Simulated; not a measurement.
# Mn2Se2, r2SCAN: a self-consistent calculation at fixed positions

Program: an electronic-structure code (development build), plane waves with its own PAW datasets. The cell is a known structure type with other elements put in, at an estimated volume. It was generated, and needn't be a real material.

## Input

Lengths are in Å, energies in eV and positions fractional. Keys for the starting density, mixing and convergence are left out.

```yaml
crystal:
  lattice:
    - [3.39905201, 0.0, 0.0]
    - [-1.699526, 2.94366761, 0.0]
    - [0.0, 0.0, 6.57349155]
  atoms:
    - { symbol: Mn, position: [0.3333, 0.6667, 0.25] }
    - { symbol: Mn, position: [0.6666, 0.3333, 0.75] }
    - { symbol: Se, position: [0.0, 0.0, 0.0] }
    - { symbol: Se, position: [0.0, 0.0, 0.5] }
kpoints:
  mp_grid: { grid: [6, 6, 3], shift: [0.0, 0.0, 0.5] }
magnetization:
  spin_polarized: false
scf:
  occupations: { method: fermi_dirac }
  lower_state_search: "off"
hamiltonian:
  pseudopotentials: { kind: paw }
  xc: r2scan
basis:
  ecutwfc: 500
```

## Result

- Free energy: -18761.6626 eV per cell, -4690.4157 eV per atom (its zero depends on the PAW datasets)
- Energy extrapolated to zero smearing: -18761.5396 eV per cell
- Valence electrons: 62
- k-points at the start of the run: 26
- Spin: not polarised

Electrons near each atom are the smooth valence density's integral over a sphere (radii in Å: Mn 1.40, Se 1.40). The spheres may overlap, only waves up to 11 Å⁻¹ are summed, and the values aren't ionic charges.

| Atom | Electrons |
|---|---|
| Mn 1 | 14.45 |
| Mn 2 | 14.45 |
| Se 3 | 15.24 |
| Se 4 | 15.24 |

Long-wave Fourier components of the smooth valence density, as its integral over the cell times exp(-iG·r), in electrons:

| h k l | d, Å | Re | Im |
|---|---|---|---|
| 0 0 2 | 3.287 | 1.08 | 0.00 |
| 0 1 0 | 2.944 | 11.2 | 0.00 |
| 1 0 0 | 2.944 | 11.2 | 0.00 |
| 1 -1 0 | 2.944 | 11.2 | 0.00 |
| 0 1 1 | 2.687 | 16.8 | 0.00 |
| 0 1 -1 | 2.687 | -16.8 | 0.00 |
| 1 0 1 | 2.687 | -16.8 | -0.01 |
| 1 0 -1 | 2.687 | 16.8 | 0.01 |
| 1 -1 1 | 2.687 | 16.8 | 0.01 |
| 1 -1 -1 | 2.687 | -16.8 | -0.01 |
| 0 1 2 | 2.193 | 25.2 | 0.00 |
| 0 1 -2 | 2.193 | 25.2 | 0.00 |
| 1 0 2 | 2.193 | 25.2 | 0.00 |
| 1 0 -2 | 2.193 | 25.2 | 0.00 |

This state isn't known to be the ground state.
